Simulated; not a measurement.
# Cu2Si2Sm2, r2SCAN: a self-consistent calculation at fixed positions

Program: an electronic-structure code (development build), plane waves with its own PAW datasets. The cell is strained, with displaced atoms. It was generated, and needn't be a real material.

## Input

Lengths are in Å, energies in eV and positions fractional. Keys for the starting density, mixing and convergence are left out.

```yaml
crystal:
  lattice:
    - [4.31845, 0.112888, 0.041161]
    - [-2.061461, 3.631877, 0.020086]
    - [0.075428, 0.086049, 7.540029]
  atoms:
    - { symbol: Cu, position: [0.348452, 0.673536, 0.249704] }
    - { symbol: Cu, position: [0.7055, 0.355226, 0.757272] }
    - { symbol: Si, position: [0.334383, 0.667081, 0.758084] }
    - { symbol: Si, position: [0.660108, 0.337097, 0.254424] }
    - { symbol: Sm, position: [0.986923, 0.979946, 0.01095] }
    - { symbol: Sm, position: [0.005184, 0.003796, 0.497224] }
kpoints:
  mp_grid: { grid: [5, 5, 3], shift: [0.5, 0.5, 0.5] }
magnetization:
  spin_polarized: false
scf:
  occupations: { method: cold, width: 0.0628 }
hamiltonian:
  pseudopotentials: { kind: paw }
  xc: r2scan
basis:
  ecutwfc: 500
```

## Result

- Free energy: -31050.0439 eV per cell, -5175.0073 eV per atom (its zero depends on the PAW datasets)
- Energy extrapolated to zero smearing: -31050.0546 eV per cell
- Valence electrons: 78
- k-points at the start of the run: 38
- Spin: not polarised

Electrons near each atom are the smooth valence density's integral over a sphere (radii in Å: Cu 1.40, Si 1.40, Sm 1.40). The spheres may overlap, only waves up to 11 Å⁻¹ are summed, and the values aren't ionic charges.

| Atom | Electrons |
|---|---|
| Cu 1 | 18.70 |
| Cu 2 | 18.65 |
| Si 3 | 3.37 |
| Si 4 | 3.43 |
| Sm 5 | 13.70 |
| Sm 6 | 13.68 |

Long-wave Fourier components of the smooth valence density, as the integral over the cell of the density times exp(-iG·r), in electrons:

| h k l | d, Å | Re | Im |
|---|---|---|---|
| 0 0 1 | 7.538 | 0.91 | -1.24 |
| 1 0 0 | 3.810 | 5.39 | 2.85 |
| 0 0 2 | 3.769 | -14.6 | 0.61 |
| 0 1 0 | 3.684 | 1.66 | 2.63 |
| 1 -1 0 | 3.640 | 2.32 | 0.71 |
| 1 0 1 | 3.439 | -24.9 | 5.60 |
| 1 0 -1 | 3.363 | 24.3 | -2.25 |
| 0 1 1 | 3.338 | 22.6 | -2.09 |
| 1 -1 1 | 3.284 | 22.8 | -3.69 |
| 0 1 -1 | 3.282 | -23.6 | 4.06 |
| 1 -1 -1 | 3.272 | -23.7 | 2.16 |
| 1 0 2 | 2.717 | 27.0 | -2.79 |
| 0 1 2 | 2.663 | 31.8 | -2.19 |
| 1 0 -2 | 2.643 | 28.5 | -0.45 |

This state isn't known to be the ground state. Spin polarisation was switched off, and a magnetic state may lie much lower.
